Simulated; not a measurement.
# Pr2Cd2, PBE: a self-consistent calculation at fixed positions

Program: an electronic-structure code (development build), plane waves with its own PAW datasets. The cell is a crystal's, with a point defect. It was generated, and needn't be a real material.

## Input

Lengths are in Å, energies in eV and positions fractional. Keys for the starting density, mixing and convergence are left out.

```yaml
crystal:
  lattice:
    - [3.968688, 0.03578, -3.741134]
    - [0.022296, 3.899486, -0.013484]
    - [3.982746, 0.008812, 3.755192]
  atoms:
    - { symbol: Pr, position: [0.001403, 0.009358, 0.050031] }
    - { symbol: Cd, position: [0.519788, 0.086257, 0.492983] }
    - { symbol: Pr, position: [0.994968, 0.486591, 0.528604] }
    - { symbol: Cd, position: [0.527228, 0.592635, 0.98205] }
kpoints:
  mp_grid: { grid: [4, 5, 4], shift: [0.5, 0.0, 0.5] }
magnetization:
  spin_polarized: false
scf:
  occupations: { method: fermi_dirac, width: 0.0351 }
  lower_state_search: "off"
hamiltonian:
  pseudopotentials: { kind: paw }
  xc: pbe
basis:
  ecutwfc: 420
```

## Result

- Free energy: -30376.6667 eV per cell, -7594.1667 eV per atom (its zero depends on the PAW datasets)
- Energy extrapolated to zero smearing: -30376.5970 eV per cell
- Valence electrons: 66
- k-points at the start of the run: 40
- Spin: not polarised

Electrons near each atom are the smooth valence density's integral over a sphere (radii in Å: Pr 1.40, Cd 1.40). The spheres may overlap, only waves up to 11 Å⁻¹ are summed, and the values aren't ionic charges.

| Atom | Electrons |
|---|---|
| Pr 1 | 10.49 |
| Cd 2 | 18.71 |
| Pr 3 | 10.49 |
| Cd 4 | 18.70 |

Long-wave Fourier components of the smooth valence density, as its integral over the cell times exp(-iG·r), in electrons:

| h k l | d, Å | Re | Im |
|---|---|---|---|
| 0 0 1 | 5.464 | -0.42 | -0.09 |
| 1 0 0 | 5.444 | -15.1 | 5.40 |
| 1 0 1 | 3.975 | -0.34 | -1.68 |
| 0 1 0 | 3.899 | 0.35 | -0.57 |
| 1 0 -1 | 3.748 | 0.21 | 2.41 |
| 1 1 0 | 3.190 | -0.76 | -2.05 |
| 0 1 1 | 3.178 | -13.3 | 10.3 |
| 0 1 -1 | 3.170 | -10.9 | 19.8 |
| 1 -1 0 | 3.151 | 0.04 | 0.55 |
| 1 1 1 | 2.800 | 30.2 | -17.3 |
| 1 -1 1 | 2.768 | 31.8 | 9.57 |
| 0 0 2 | 2.732 | 33.1 | -0.54 |
| 2 0 0 | 2.722 | 33.6 | -7.03 |
| 1 1 -1 | 2.712 | 26.7 | -15.1 |

This state isn't known to be the ground state.
